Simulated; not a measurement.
# S8Pd4, r2SCAN: a self-consistent calculation at fixed positions

Program: an electronic-structure code (development build), plane waves with its own PAW datasets. The cell is strained, with displaced atoms. It was generated, and needn't be a real material.

## Input

Lengths are in Å, energies in eV and positions fractional. Keys for the starting density, mixing and convergence are left out.

```yaml
crystal:
  lattice:
    - [5.326072, 0.018436, 0.123805]
    - [0.018709, 5.451158, 0.005662]
    - [0.170764, 0.007695, 7.276932]
  atoms:
    - { symbol: S, position: [0.110411, 0.102751, 0.425052] }
    - { symbol: S, position: [0.385526, 0.878451, 0.925997] }
    - { symbol: S, position: [0.609791, 0.392305, 0.577437] }
    - { symbol: S, position: [0.889467, 0.609239, 0.076962] }
    - { symbol: S, position: [0.888203, 0.887224, 0.569104] }
    - { symbol: S, position: [0.610269, 0.11094, 0.075622] }
    - { symbol: S, position: [0.389921, 0.611861, 0.420545] }
    - { symbol: S, position: [0.106362, 0.387143, 0.925518] }
    - { symbol: Pd, position: [0.998161, 0.99634, 5.4e-05] }
    - { symbol: Pd, position: [0.49584, 0.004013, 0.498685] }
    - { symbol: Pd, position: [0.489851, 0.501064, 0.002515] }
    - { symbol: Pd, position: [0.006595, 0.511035, 0.496849] }
kpoints:
  mp_grid: { grid: [4, 4, 3], shift: [0.0, 0.0, 0.0] }
magnetization:
  spin_polarized: false
scf:
  occupations: { method: fermi_dirac, width: 0.0483 }
  lower_state_search: "off"
hamiltonian:
  pseudopotentials: { kind: paw }
  xc: r2scan
basis:
  ecutwfc: 500
```

## Result

- Free energy: -35192.2467 eV per cell, -2932.6872 eV per atom (its zero depends on the PAW datasets)
- Energy extrapolated to zero smearing: -35192.2425 eV per cell
- Valence electrons: 120
- k-points at the start of the run: 26
- Spin: not polarised

Electrons near each atom are the smooth valence density's integral over a sphere (radii in Å: S 1.32, Pd 1.40). The spheres may overlap, only waves up to 11 Å⁻¹ are summed, and the values aren't ionic charges.

| Atom | Electrons |
|---|---|
| S 1 | 5.82 |
| S 2 | 5.74 |
| S 3 | 5.66 |
| S 4 | 5.76 |
| S 5 | 5.88 |
| S 6 | 5.68 |
| S 7 | 5.74 |
| S 8 | 5.80 |
| Pd 9 | 17.87 |
| Pd 10 | 17.76 |
| Pd 11 | 17.79 |
| Pd 12 | 17.85 |

Long-wave Fourier components of the smooth valence density, as its integral over the cell times exp(-iG·r), in electrons:

| h k l | d, Å | Re | Im |
|---|---|---|---|
| 0 0 1 | 7.271 | 0.00 | -1.07 |
| 0 1 0 | 5.451 | -0.09 | 1.62 |
| 1 0 0 | 5.322 | 0.11 | -1.83 |
| 1 0 1 | 4.393 | 0.01 | 0.14 |
| 0 1 1 | 4.365 | -0.18 | -0.20 |
| 0 1 -1 | 4.358 | -0.51 | -0.55 |
| 1 0 -1 | 4.202 | 0.08 | 0.11 |
| 1 1 0 | 3.821 | 0.47 | 2.50 |
| 1 -1 0 | 3.795 | -0.01 | -0.32 |
| 0 0 2 | 3.635 | 68.0 | 0.42 |
| 1 1 1 | 3.432 | 38.4 | -0.25 |
| 1 -1 1 | 3.409 | 37.7 | 2.19 |
| 1 1 -1 | 3.335 | 37.6 | -0.61 |
| 1 -1 -1 | 3.321 | 37.5 | 1.90 |

This state isn't known to be the ground state.
